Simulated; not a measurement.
# Ga2MnCo, a composed functional: a self-consistent calculation at fixed positions

Program: an electronic-structure code (development build), plane waves with its own PAW datasets. The cell is strained, with displaced atoms. It was generated, and needn't be a real material.

## Input

Lengths are in Å, energies in eV and positions fractional. Keys for the starting density, mixing and convergence are left out.

```yaml
crystal:
  lattice:
    - [0.018971, 2.902261, 2.941476]
    - [2.87555, 0.033184, 2.927263]
    - [2.867355, 2.879853, 0.041379]
  atoms:
    - { symbol: Ga, position: [0.208656, 0.232734, 0.290151] }
    - { symbol: Ga, position: [0.776474, 0.742138, 0.73555] }
    - { symbol: Mn, position: [0.543924, 0.462177, 0.502471] }
    - { symbol: Co, position: [0.958491, 0.923187, 0.087921] }
kpoints:
  mp_grid: { grid: [5, 5, 5], shift: [0.5, 0.5, 0.5] }
magnetization:
  spin_polarized: false
scf:
  occupations: { method: gaussian, width: 0.1107 }
  lower_state_search: "off"
hamiltonian:
  pseudopotentials: { kind: paw }
  xc: { exchange: slater, correlation: pbe }
basis:
  ecutwfc: 420
```

## Result

- Free energy: -16194.4063 eV per cell, -4048.6016 eV per atom (its zero depends on the PAW datasets)
- Energy extrapolated to zero smearing: -16194.3874 eV per cell
- Valence electrons: 58
- k-points at the start of the run: 63
- Spin: not polarised

Electrons near each atom are the smooth valence density's integral over a sphere (radii in Å: Ga 1.40, Mn 1.40, Co 1.39). The spheres may overlap, only waves up to 11 Å⁻¹ are summed, and the values aren't ionic charges.

| Atom | Electrons |
|---|---|
| Ga 1 | 12.68 |
| Ga 2 | 12.71 |
| Mn 3 | 14.98 |
| Co 4 | 17.14 |

Long-wave Fourier components of the smooth valence density, as its integral over the cell times exp(-iG·r), in electrons:

| h k l | d, Å | Re | Im |
|---|---|---|---|
| 1 1 1 | 3.365 | 0.58 | 3.09 |
| 1 0 0 | 3.336 | 6.22 | 6.71 |
| 0 1 0 | 3.314 | 1.53 | 3.60 |
| 0 0 1 | 3.302 | -3.07 | -6.56 |
| 1 1 0 | 2.913 | 2.14 | 5.86 |
| 1 0 1 | 2.874 | 3.80 | -5.92 |
| 0 1 1 | 2.862 | 4.61 | 1.42 |
| 2 1 1 | 2.066 | 29.6 | 3.03 |
| 1 2 1 | 2.051 | 29.0 | 9.18 |
| 1 0 -1 | 2.032 | 26.7 | 6.70 |
| 1 1 2 | 2.032 | 30.5 | -4.43 |
| 0 1 -1 | 2.027 | 25.6 | 12.3 |
| 1 -1 0 | 2.024 | 29.6 | -6.24 |
| 2 2 1 | 1.766 | 2.38 | 8.07 |

This state isn't known to be the ground state.
